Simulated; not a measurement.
# TmNiSb, a composed functional: a self-consistent calculation at fixed positions

Program: an electronic-structure code (development build), plane waves with its own PAW datasets. The cell matches entry 1523481 of the Crystallography Open Database, at 1.046 times its volume per atom.

## Input

Lengths are in Å, energies in eV and positions fractional. Keys for the starting density, mixing and convergence are left out.

```yaml
crystal:
  lattice:
    - [0.0, 3.167535, 3.167535]
    - [3.167535, 0.0, 3.167535]
    - [3.167535, 3.167535, 0.0]
  atoms:
    - { symbol: Tm, position: [0.5, 0.5, 0.5] }
    - { symbol: Ni, position: [0.25, 0.25, 0.25] }
    - { symbol: Sb, position: [0.0, 0.0, 0.0] }
kpoints:
  mp_grid: { grid: [3, 3, 3], shift: [0, 0, 0] }
magnetization:
  spin_polarized: false
scf:
  occupations: { method: gaussian, width: 0.291 }
hamiltonian:
  pseudopotentials: { kind: paw }
  xc:
    exchange: pbe
    correlation: pbe
    exx: [{ coeff: 0.218, omega: 0.562 }, { coeff: 0.043 }]
basis:
  ecutwfc: 420
```

## Result

The hybrid ran on the mesh above. Its free energy and density were then corrected to a 5×5×5 mesh, by adding the change that a PBE run showed between the two meshes.

- Free energy: -25237.1751 eV per cell, -8412.3917 eV per atom (its zero depends on the PAW datasets)
- Valence electrons: 56
- Spin: not polarised

Electrons near each atom are the smooth valence density's integral over a sphere (radii in Å: Tm 1.40, Ni 1.38, Sb 1.40). The spheres may overlap, only waves up to 11 Å⁻¹ are summed, and the values aren't ionic charges.

| Atom | Electrons |
|---|---|
| Tm 1 | 20.92 |
| Ni 2 | 17.83 |
| Sb 3 | 13.28 |

Long-wave Fourier components of the smooth valence density, as its integral over the cell times exp(-iG·r), in electrons:

| h k l | d, Å | Re | Im |
|---|---|---|---|
| 0 0 1 | 3.658 | -7.06 | -14.9 |
| 0 1 0 | 3.658 | -7.06 | -14.9 |
| 1 0 0 | 3.658 | -7.06 | -14.9 |
| 1 1 1 | 3.658 | -7.06 | 14.9 |
| 0 1 1 | 3.167 | 11.4 | 0.00 |
| 1 0 1 | 3.167 | 11.4 | 0.00 |
| 1 1 0 | 3.167 | 11.4 | 0.00 |
| 0 1 -1 | 2.240 | 30.9 | 0.00 |
| 1 0 -1 | 2.240 | 30.9 | 0.00 |
| 1 1 2 | 2.240 | 30.9 | 0.00 |
| 1 2 1 | 2.240 | 30.9 | 0.00 |
| 1 -1 0 | 2.240 | 30.9 | 0.00 |
| 2 1 1 | 2.240 | 30.9 | 0.00 |
| 0 1 2 | 1.910 | -5.55 | 10.1 |

A later search on this cell and these settings reached a state 140 meV per atom lower, so the state above isn't the ground state.
